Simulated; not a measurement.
# O6Ba2B2Ca, PBEsol with spin-orbit coupling: a self-consistent calculation at fixed positions

Program: an electronic-structure code (development build), plane waves with its own PAW datasets. The cell is strained, with displaced atoms. It was generated, and needn't be a real material.

## Input

Lengths are in Å, energies in eV and positions fractional. Keys for the starting density, mixing and convergence are left out.

```yaml
crystal:
  lattice:
    - [-0.243998, 5.626822, -0.004656]
    - [4.826887, -3.029829, 0.104095]
    - [-1.770299, 2.888569, -6.004535]
  atoms:
    - { symbol: O, position: [0.285812, 0.384638, 0.824116] }
    - { symbol: O, position: [0.717246, 0.620488, 0.176468] }
    - { symbol: Ba, position: [0.21596, 0.737145, 0.313952] }
    - { symbol: Ba, position: [0.792143, 0.25885, 0.67944] }
    - { symbol: O, position: [0.296048, 0.759661, 0.726522] }
    - { symbol: O, position: [0.256688, 0.240407, 0.276994] }
    - { symbol: O, position: [0.698828, 0.239355, 0.278622] }
    - { symbol: O, position: [0.743843, 0.76093, 0.724789] }
    - { symbol: B, position: [0.441927, 0.62976, 0.752391] }
    - { symbol: B, position: [0.562721, 0.375297, 0.249301] }
    - { symbol: Ca, position: [0.996716, 0.998243, 0.003168] }
kpoints:
  mp_grid: { grid: [4, 4, 3], shift: [0.0, 0.5, 0.5] }
magnetization:
  noncollinear: true
  spin_orbit: true
scf:
  occupations: { method: fermi_dirac }
hamiltonian:
  pseudopotentials: { kind: paw_fr }
  xc: pbesol
basis:
  ecutwfc: 420
```

## Result

- Free energy: -17214.8152 eV per cell, -1564.9832 eV per atom (its zero depends on the PAW datasets)
- Energy extrapolated to zero smearing: -17214.8152 eV per cell
- Valence electrons: 72
- k-points at the start of the run: 24
- Spin: spinor wavefunctions, with every site's spin moment under 0.01 μB

Electrons near each atom are the smooth valence density's integral over a sphere (radii in Å: O 0.95, Ba 1.40, B 1.15, Ca 1.40). The spheres may overlap, only waves up to 11 Å⁻¹ are summed, and the values aren't ionic charges.

| Atom | Electrons |
|---|---|
| O 1 | 5.83 |
| O 2 | 5.83 |
| Ba 3 | 7.38 |
| Ba 4 | 7.38 |
| O 5 | 5.76 |
| O 6 | 5.82 |
| O 7 | 5.77 |
| O 8 | 5.84 |
| B 9 | 5.10 |
| B 10 | 5.01 |
| Ca 11 | 8.62 |

Long-wave Fourier components of the smooth valence density, as the integral over the cell of the density times exp(-iG·r), in electrons:

| h k l | d, Å | Re | Im |
|---|---|---|---|
| 0 0 1 | 5.965 | 3.71 | -0.24 |
| 1 -1 1 | 4.851 | 1.65 | -0.11 |
| 1 0 0 | 4.508 | 0.74 | 0.08 |
| 0 1 0 | 4.498 | -2.71 | 0.24 |
| 1 -1 0 | 4.342 | 6.45 | 0.45 |
| 0 1 -1 | 4.215 | 10.6 | 0.63 |
| 1 0 1 | 4.086 | 6.01 | 0.00 |
| 1 -1 2 | 3.368 | 3.20 | -0.29 |
| 1 0 -1 | 3.249 | 3.05 | -0.20 |
| 0 1 1 | 3.182 | -4.98 | 0.40 |
| 0 0 2 | 2.983 | -24.0 | 0.00 |
| 0 1 -2 | 2.894 | 4.44 | -0.01 |
| 1 -1 -1 | 2.889 | 22.0 | 0.12 |
| 1 -2 1 | 2.841 | 7.69 | -0.30 |

This state isn't known to be the ground state.
